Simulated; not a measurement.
# Li2Cu4O8, PBE +U: a self-consistent calculation at fixed positions

Program: an electronic-structure code (development build), plane waves with its own PAW datasets. The cell is a known structure type with other elements put in, at an estimated volume. It was generated, and needn't be a real material.

## Input

Lengths are in Å, energies in eV and positions fractional. Keys for the starting density, mixing and convergence are left out.

```yaml
crystal:
  lattice:
    - [0.0, 4.10322509, 4.10322509]
    - [4.10322509, 0.0, 4.10322509]
    - [4.10322509, 4.10322509, 0.0]
  atoms:
    - { symbol: Li, position: [0.0, 0.0, 0.0] }
    - { symbol: Li, position: [0.25, 0.25, 0.25] }
    - { symbol: Cu, position: [0.625, 0.625, 0.625] }
    - { symbol: Cu, position: [0.125, 0.625, 0.625] }
    - { symbol: Cu, position: [0.625, 0.625, 0.125] }
    - { symbol: Cu, position: [0.625, 0.125, 0.625] }
    - { symbol: O, position: [0.388, 0.388, 0.388] }
    - { symbol: O, position: [0.414, 0.862, 0.862] }
    - { symbol: O, position: [0.388, 0.388, 0.836] }
    - { symbol: O, position: [0.862, 0.414, 0.862] }
    - { symbol: O, position: [0.836, 0.388, 0.388] }
    - { symbol: O, position: [0.862, 0.862, 0.862] }
    - { symbol: O, position: [0.388, 0.836, 0.388] }
    - { symbol: O, position: [0.862, 0.862, 0.414] }
kpoints:
  mp_grid: { grid: [4, 4, 4], shift: [0.0, 0.0, 0.0] }
magnetization:
  spin_polarized: true
scf:
  occupations: { method: fermi_dirac, width: 0.0774 }
hamiltonian:
  pseudopotentials: { kind: paw }
  xc: pbe
  hubbard:
    projectors: all-electron-ortho-atomic
    sites: [{ species: Cu, l: d, u_eff: 3.96 }]
basis:
  ecutwfc: 420
```

## Result

- Free energy: -31434.3461 eV per cell, -2245.3104 eV per atom (its zero depends on the PAW datasets)
- Energy extrapolated to zero smearing: -31434.2873 eV per cell
- Valence electrons: 130
- k-points at the start of the run: 8
- Spin: collinear
- Total spin moment of the cell: about 6.0 μB

Electrons near each atom are the smooth valence density's integral over a sphere (radii in Å: Li 1.40, Cu 1.40, O 0.95). The spheres may overlap, only waves up to 11 Å⁻¹ are summed, and the values aren't ionic charges. The spin moments are the program's own, from other spheres that don't overlap.

| Atom | Electrons | Spin moment, μB |
|---|---|---|
| Li 1 | 3.58 | 0.01 |
| Li 2 | 3.58 | 0.01 |
| Cu 3 | 19.58 | 0.70 |
| Cu 4 | 19.58 | 0.70 |
| Cu 5 | 19.58 | 0.70 |
| Cu 6 | 19.58 | 0.70 |
| O 7 | 5.59 | 0.35 |
| O 8 | 5.59 | 0.35 |
| O 9 | 5.59 | 0.35 |
| O 10 | 5.59 | 0.35 |
| O 11 | 5.59 | 0.35 |
| O 12 | 5.59 | 0.35 |
| O 13 | 5.59 | 0.35 |
| O 14 | 5.59 | 0.35 |

Long-wave Fourier components of the smooth valence density, as its integral over the cell times exp(-iG·r), in electrons:

| h k l | d, Å | Re | Im |
|---|---|---|---|
| 0 0 1 | 4.738 | -24.9 | 24.9 |
| 0 1 0 | 4.738 | -24.9 | 24.9 |
| 1 0 0 | 4.738 | -24.9 | 24.9 |
| 1 1 1 | 4.738 | -24.9 | -24.9 |
| 0 1 -1 | 2.901 | 4.64 | 0.00 |
| 1 0 -1 | 2.901 | 4.64 | 0.00 |
| 1 1 2 | 2.901 | 4.64 | 0.00 |
| 1 2 1 | 2.901 | 4.64 | 0.00 |
| 1 -1 0 | 2.901 | 4.64 | 0.00 |
| 2 1 1 | 2.901 | 4.64 | 0.00 |
| 0 1 2 | 2.474 | 19.3 | 19.3 |
| 0 2 1 | 2.474 | 19.3 | 19.3 |
| 1 0 2 | 2.474 | 19.3 | 19.3 |
| 1 1 -1 | 2.474 | 19.3 | -19.3 |

This state isn't known to be the ground state.
